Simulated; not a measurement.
# Sr4Cu6S4O4, PBE +U: a self-consistent calculation at fixed positions

Program: an electronic-structure code (development build), plane waves with its own PAW datasets. The cell matches entry 1521705 of the Crystallography Open Database, at 1.030 times its volume per atom.

## Input

Lengths are in Å, energies in eV and positions fractional. Keys for the starting density, mixing and convergence are left out.

```yaml
crystal:
  lattice:
    - [0.0, 0.0, 18.40690407]
    - [-3.96075563, 3.96075563, 0.0]
    - [1.98037782, 1.98037782, -9.20345204]
  atoms:
    - { symbol: Sr, position: [0.0921, 0.5, 0.0] }
    - { symbol: Sr, position: [0.5921, 0.0, 0.0] }
    - { symbol: Sr, position: [0.4079, 0.0, 0.0] }
    - { symbol: Sr, position: [0.9079, 0.5, 0.0] }
    - { symbol: Cu, position: [0.0, 0.0, 0.0], spin: 1.0 }
    - { symbol: Cu, position: [0.5, 0.5, 0.0], spin: -1.0 }
    - { symbol: S, position: [0.171, 0.0, 0.0] }
    - { symbol: S, position: [0.671, 0.5, 0.0] }
    - { symbol: S, position: [0.329, 0.5, 0.0] }
    - { symbol: S, position: [0.829, 0.0, 0.0] }
    - { symbol: Cu, position: [0.0, 0.25, 0.5], spin: 1.0 }
    - { symbol: Cu, position: [0.5, 0.75, 0.5], spin: -1.0 }
    - { symbol: Cu, position: [0.0, 0.75, 0.5], spin: 1.0 }
    - { symbol: Cu, position: [0.5, 0.25, 0.5], spin: -1.0 }
    - { symbol: O, position: [0.25, 0.75, 0.5] }
    - { symbol: O, position: [0.75, 0.25, 0.5] }
    - { symbol: O, position: [0.25, 0.25, 0.5] }
    - { symbol: O, position: [0.75, 0.75, 0.5] }
kpoints:
  mp_grid: { grid: [4, 3, 6], shift: [0.5, 0.5, 0.0] }
magnetization:
  spin_polarized: true
scf:
  occupations: { method: fermi_dirac }
hamiltonian:
  pseudopotentials: { kind: paw }
  xc: pbe
  hubbard:
    projectors: all-electron-ortho-atomic
    sites: [{ species: Cu, l: d, u_eff: 6.53 }]
basis:
  ecutwfc: 420
```

## Result

- Free energy: -59815.8857 eV per cell, -3323.1048 eV per atom (its zero depends on the PAW datasets)
- Energy extrapolated to zero smearing: -59815.8739 eV per cell
- Valence electrons: 202
- k-points at the start of the run: 24
- Spin: collinear

Electrons near each atom are the smooth valence density's integral over a sphere (radii in Å: Sr 1.40, Cu 1.40, S 1.32, O 0.95). The spheres may overlap, only waves up to 11 Å⁻¹ are summed, and the values aren't ionic charges. The spin moments are the program's own, from other spheres that don't overlap.

| Atom | Electrons | Spin moment, μB |
|---|---|---|
| Sr 1 | 8.09 | 0.00 |
| Sr 2 | 8.09 | 0.00 |
| Sr 3 | 8.09 | 0.00 |
| Sr 4 | 8.09 | 0.00 |
| Cu 5 | 18.92 | 0.50 |
| Cu 6 | 18.92 | -0.50 |
| S 7 | 5.41 | 0.00 |
| S 8 | 5.41 | 0.00 |
| S 9 | 5.41 | 0.00 |
| S 10 | 5.41 | 0.00 |
| Cu 11 | 18.52 | 0.00 |
| Cu 12 | 18.52 | 0.00 |
| Cu 13 | 18.52 | 0.00 |
| Cu 14 | 18.52 | 0.00 |
| O 15 | 5.68 | 0.00 |
| O 16 | 5.68 | 0.00 |
| O 17 | 5.68 | 0.00 |
| O 18 | 5.68 | 0.00 |

Long-wave Fourier components of the smooth valence density, as its integral over the cell times exp(-iG·r), in electrons:

| h k l | d, Å | Re | Im |
|---|---|---|---|
| 2 0 -1 | 9.204 | -11.0 | 0.00 |
| 4 0 -2 | 4.602 | 96.8 | 0.00 |
| 1 1 -1 | 3.872 | 18.8 | 0.00 |
| 1 -1 -1 | 3.872 | 18.8 | 0.00 |
| 1 -1 0 | 3.872 | 18.8 | 0.00 |
| 1 1 0 | 3.872 | 18.8 | 0.00 |
| 3 1 -2 | 3.328 | 21.1 | 0.00 |
| 3 -1 -2 | 3.328 | 21.1 | 0.00 |
| 3 1 -1 | 3.328 | 21.1 | 0.00 |
| 3 -1 -1 | 3.328 | 21.1 | 0.00 |
| 6 0 -3 | 3.068 | -18.7 | 0.00 |
| 0 0 1 | 2.801 | -19.5 | 0.00 |
| 0 2 0 | 2.801 | -19.5 | 0.00 |
| 5 1 -3 | 2.696 | 48.3 | 0.00 |

This state isn't known to be the ground state.
